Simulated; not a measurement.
# CrN, a composed functional: a self-consistent calculation at fixed positions

Program: an electronic-structure code (development build), plane waves with its own PAW datasets. The cell is a known structure type with other elements put in, then strained and with its atoms displaced. It was generated, and needn't be a real material.

## Input

Lengths are in Å, energies in eV and positions fractional. Keys for the starting density, mixing and convergence are left out.

```yaml
crystal:
  lattice:
    - [-0.018501, 2.006245, 2.069952]
    - [2.073512, 0.023529, 2.027921]
    - [2.124803, 2.015505, -0.027762]
  atoms:
    - { symbol: Cr, position: [0.090116, 0.059161, 0.875723] }
    - { symbol: "N", position: [0.534879, 0.442347, 0.495758] }
kpoints:
  mp_grid: { grid: [7, 8, 7], shift: [0.5, 0.0, 0.5] }
magnetization:
  spin_polarized: true
scf:
  occupations: { method: fermi_dirac }
hamiltonian:
  pseudopotentials: { kind: paw }
  xc: { exchange: { b88: 0.67, rpw86: 0.33 }, correlation: pbe }
basis:
  ecutwfc: 420
```

## Result

- Free energy: -3775.9632 eV per cell, -1887.9816 eV per atom (its zero depends on the PAW datasets)
- Energy extrapolated to zero smearing: -3775.9346 eV per cell
- Valence electrons: 19
- k-points at the start of the run: 197
- Spin: collinear
- Total spin moment of the cell: about 1.4 μB

Electrons near each atom are the smooth valence density's integral over a sphere (radii in Å: Cr 1.40, N 1.02). The spheres may overlap, only waves up to 11 Å⁻¹ are summed, and the values aren't ionic charges. The spin moments are the program's own, from other spheres that don't overlap.

| Atom | Electrons | Spin moment, μB |
|---|---|---|
| Cr 1 | 14.61 | 1.06 |
| N 2 | 5.17 | -0.05 |

Long-wave Fourier components of the smooth valence density, as its integral over the cell times exp(-iG·r), in electrons:

| h k l | d, Å | Re | Im |
|---|---|---|---|
| 0 0 1 | 2.406 | 2.87 | 5.59 |
| 1 0 0 | 2.392 | 4.00 | -3.68 |
| 1 1 1 | 2.365 | 5.09 | -1.71 |
| 0 1 0 | 2.329 | 4.73 | -3.80 |
| 0 1 1 | 2.107 | 8.55 | 3.66 |
| 1 1 0 | 2.062 | 6.20 | -5.19 |
| 1 0 1 | 1.999 | 8.51 | 1.00 |
| 1 0 -1 | 1.499 | 2.05 | -4.59 |
| 1 1 2 | 1.462 | 4.48 | 2.69 |
| 1 2 1 | 1.450 | 4.46 | -1.60 |
| 2 1 1 | 1.440 | 4.03 | -2.77 |
| 1 -1 0 | 1.439 | 4.89 | -1.35 |
| 0 1 -1 | 1.430 | 2.52 | -3.41 |
| 0 1 2 | 1.279 | 0.63 | 2.84 |

This state isn't known to be the ground state.
